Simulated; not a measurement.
# Be2Li2P2, PBE: a self-consistent calculation at fixed positions

Program: an electronic-structure code (development build), plane waves with its own PAW datasets. The cell is strained, with displaced atoms. It was generated, and needn't be a real material.

## Input

Lengths are in Å, energies in eV and positions fractional. Keys for the starting density, mixing and convergence are left out.

```yaml
crystal:
  lattice:
    - [3.745954, -0.100407, 0.083273]
    - [-0.100407, 3.632216, 0.036929]
    - [0.138873, 0.061586, 6.144628]
  atoms:
    - { symbol: Be, position: [0.976804, 0.984924, 0.030326] }
    - { symbol: Be, position: [0.490494, 0.465526, 0.012438] }
    - { symbol: Li, position: [0.476439, 0.988136, 0.654019] }
    - { symbol: Li, position: [0.016551, 0.507894, 0.336221] }
    - { symbol: P, position: [0.600032, 0.017066, 0.230222] }
    - { symbol: P, position: [0.009003, 0.487254, 0.758276] }
kpoints:
  mp_grid: { grid: [5, 5, 3], shift: [0.0, 0.5, 0.0] }
magnetization:
  spin_polarized: false
scf:
  occupations: { method: fermi_dirac }
  lower_state_search: "off"
hamiltonian:
  pseudopotentials: { kind: paw }
  xc: pbe
basis:
  ecutwfc: 420
```

## Result

- Free energy: -2108.3854 eV per cell, -351.3976 eV per atom (its zero depends on the PAW datasets)
- Energy extrapolated to zero smearing: -2108.3852 eV per cell
- Valence electrons: 20
- k-points at the start of the run: 38
- Spin: not polarised

Electrons near each atom are the smooth valence density's integral over a sphere (radii in Å: Be 1.31, Li 1.40, P 1.39). The spheres may overlap, only waves up to 11 Å⁻¹ are summed, and the values aren't ionic charges.

| Atom | Electrons |
|---|---|
| Be 1 | 2.24 |
| Be 2 | 1.90 |
| Li 3 | 2.74 |
| Li 4 | 2.83 |
| P 5 | 4.83 |
| P 6 | 4.49 |

Long-wave Fourier components of the smooth valence density, as the integral over the cell of the density times exp(-iG·r), in electrons:

| h k l | d, Å | Re | Im |
|---|---|---|---|
| 0 0 1 | 6.139 | 0.87 | -0.42 |
| 1 0 0 | 3.739 | 0.52 | 1.04 |
| 0 1 0 | 3.628 | 0.08 | -0.34 |
| 1 0 1 | 3.260 | 1.55 | 1.17 |
| 0 1 1 | 3.154 | -0.03 | -1.21 |
| 1 0 -1 | 3.130 | -1.44 | 0.14 |
| 0 1 -1 | 3.093 | 0.17 | 0.54 |
| 0 0 2 | 3.070 | -4.26 | -0.71 |
| 1 -1 0 | 2.678 | -5.25 | 0.85 |
| 1 1 0 | 2.535 | -4.62 | 0.87 |
| 1 -1 1 | 2.470 | 2.78 | -0.04 |
| 1 -1 -1 | 2.440 | 1.56 | 0.22 |
| 1 0 2 | 2.427 | -0.22 | 2.92 |
| 1 1 1 | 2.382 | 3.21 | 0.12 |

This state isn't known to be the ground state.
